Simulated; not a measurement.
# Ba2Br2F2, a composed functional: a self-consistent calculation at fixed positions

Program: an electronic-structure code (development build), plane waves with its own PAW datasets. The cell is strained, with displaced atoms. It was generated, and needn't be a real material.

## Input

Lengths are in Å, energies in eV and positions fractional. Keys for the starting density, mixing and convergence are left out.

```yaml
crystal:
  lattice:
    - [4.453837, -0.054598, 0.021293]
    - [-0.054598, 4.540042, -0.008473]
    - [0.035146, -0.013986, 7.424488]
  atoms:
    - { symbol: Ba, position: [0.269227, 0.289273, 0.167914] }
    - { symbol: Ba, position: [0.74973, 0.677176, 0.818456] }
    - { symbol: Br, position: [0.23164, 0.242201, 0.674957] }
    - { symbol: Br, position: [0.72055, 0.761268, 0.377308] }
    - { symbol: F, position: [0.750318, 0.268538, 0.982038] }
    - { symbol: F, position: [0.204111, 0.749367, 0.979714] }
kpoints:
  mp_grid: { grid: [2, 2, 1], shift: [0, 0, 0] }
magnetization:
  spin_polarized: false
scf:
  occupations: { method: fermi_dirac, width: 0.0895 }
hamiltonian:
  pseudopotentials: { kind: paw }
  xc:
    exchange: hjs_pbesol
    correlation: pbesol
    exx: { coeff: 0.159, omega: 0.274 }
basis:
  ecutwfc: 420
```

## Result

The hybrid ran on the mesh above. Its free energy and density were then corrected to a 4×4×3 mesh, by adding the change that a PBEsol run showed between the two meshes.

- Free energy: -18869.0874 eV per cell, -3144.8479 eV per atom (its zero depends on the PAW datasets)
- Valence electrons: 48
- k-points at the start of the run: 4
- Spin: not polarised

Electrons near each atom are the smooth valence density's integral over a sphere (radii in Å: Ba 1.40, Br 1.40, F 0.96). The spheres may overlap, only waves up to 11 Å⁻¹ are summed, and the values aren't ionic charges.

| Atom | Electrons |
|---|---|
| Ba 1 | 7.33 |
| Ba 2 | 7.48 |
| Br 3 | 6.14 |
| Br 4 | 6.10 |
| F 5 | 6.77 |
| F 6 | 6.74 |

Long-wave Fourier components of the smooth valence density, as its integral over the cell times exp(-iG·r), in electrons:

| h k l | d, Å | Re | Im |
|---|---|---|---|
| 0 0 1 | 7.424 | 13.6 | 3.25 |
| 0 1 0 | 4.539 | -4.26 | -0.33 |
| 1 0 0 | 4.453 | 0.79 | 0.28 |
| 0 1 -1 | 3.879 | -0.86 | -0.49 |
| 0 1 1 | 3.866 | -4.27 | -2.62 |
| 1 0 1 | 3.835 | -0.37 | 0.56 |
| 1 0 -1 | 3.803 | 3.93 | -2.81 |
| 0 0 2 | 3.712 | 3.96 | 3.22 |
| 1 -1 0 | 3.218 | 2.59 | -2.43 |
| 1 1 0 | 3.141 | -1.99 | -0.22 |
| 1 -1 1 | 2.963 | -8.69 | -3.97 |
| 1 -1 -1 | 2.942 | -13.2 | -2.36 |
| 1 1 1 | 2.897 | 13.3 | 2.03 |
| 1 1 -1 | 2.888 | 8.57 | 0.59 |

This state isn't known to be the ground state.
